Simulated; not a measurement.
# Cs4F10Sb2, r2SCAN: a self-consistent calculation at fixed positions

Program: an electronic-structure code (development build), plane waves with its own PAW datasets. The cell is a known structure type with other elements put in, at an estimated volume. It was generated, and needn't be a real material.

## Input

Lengths are in Å, energies in eV and positions fractional. Keys for the starting density, mixing and convergence are left out.

```yaml
crystal:
  lattice:
    - [6.582748, 0.0, 0.0]
    - [3.291374, -7.196991, 0.0]
    - [0.0, 0.0, -6.841266]
  atoms:
    - { symbol: Cs, position: [0.7521, 0.4958, 0.75] }
    - { symbol: Cs, position: [0.2479, 0.5042, 0.25] }
    - { symbol: F, position: [0.3521, 0.7626, 0.9659] }
    - { symbol: F, position: [0.6479, 0.2374, 0.4659] }
    - { symbol: F, position: [0.1147, 0.2374, 0.0341] }
    - { symbol: F, position: [0.8853, 0.7626, 0.5341] }
    - { symbol: F, position: [0.6479, 0.2374, 0.0341] }
    - { symbol: F, position: [0.3521, 0.7626, 0.5341] }
    - { symbol: F, position: [0.8853, 0.7626, 0.9659] }
    - { symbol: F, position: [0.1147, 0.2374, 0.4659] }
    - { symbol: F, position: [0.2302, 0.5396, 0.75] }
    - { symbol: F, position: [0.7698, 0.4604, 0.25] }
    - { symbol: Cs, position: [0.5702, 0.8596, 0.25] }
    - { symbol: Cs, position: [0.4298, 0.1404, 0.75] }
    - { symbol: Sb, position: [0.0896, 0.8208, 0.75] }
    - { symbol: Sb, position: [0.9104, 0.1792, 0.25] }
kpoints:
  mp_grid: { grid: [3, 3, 3], shift: [0.0, 0.5, 0.0] }
magnetization:
  spin_polarized: false
scf:
  occupations: { method: fermi_dirac }
  lower_state_search: "off"
hamiltonian:
  pseudopotentials: { kind: paw }
  xc: r2scan
basis:
  ecutwfc: 500
```

## Result

- Free energy: -43855.0613 eV per cell, -2740.9413 eV per atom (its zero depends on the PAW datasets)
- Energy extrapolated to zero smearing: -43855.0613 eV per cell
- Valence electrons: 136
- k-points at the start of the run: 8
- Spin: not polarised

Electrons near each atom are the smooth valence density's integral over a sphere (radii in Å: Cs 1.40, F 0.96, Sb 1.40). The spheres may overlap, only waves up to 11 Å⁻¹ are summed, and the values aren't ionic charges.

| Atom | Electrons |
|---|---|
| Cs 1 | 6.71 |
| Cs 2 | 6.71 |
| F 3 | 6.72 |
| F 4 | 6.72 |
| F 5 | 6.72 |
| F 6 | 6.72 |
| F 7 | 6.72 |
| F 8 | 6.72 |
| F 9 | 6.72 |
| F 10 | 6.72 |
| F 11 | 6.73 |
| F 12 | 6.73 |
| Cs 13 | 6.74 |
| Cs 14 | 6.74 |
| Sb 15 | 12.95 |
| Sb 16 | 12.95 |

Long-wave Fourier components of the smooth valence density, as its integral over the cell times exp(-iG·r), in electrons:

| h k l | d, Å | Re | Im |
|---|---|---|---|
| 0 1 0 | 7.197 | -2.78 | 0.00 |
| 1 0 0 | 5.986 | 15.1 | 0.00 |
| 1 1 0 | 5.986 | 15.1 | 0.00 |
| 0 1 1 | 4.958 | -26.0 | 0.00 |
| 0 1 -1 | 4.958 | 26.0 | 0.00 |
| 1 0 1 | 4.505 | 19.1 | 0.00 |
| 1 0 -1 | 4.505 | -19.1 | 0.00 |
| 1 1 1 | 4.505 | -19.1 | 0.00 |
| 1 1 -1 | 4.505 | 19.1 | 0.00 |
| 1 2 0 | 3.877 | -12.4 | 0.00 |
| 1 -1 0 | 3.877 | -12.4 | 0.00 |
| 0 2 0 | 3.599 | -42.2 | 0.00 |
| 0 0 2 | 3.421 | -3.21 | 0.00 |
| 1 -1 1 | 3.373 | 23.4 | 0.00 |

This state isn't known to be the ground state.
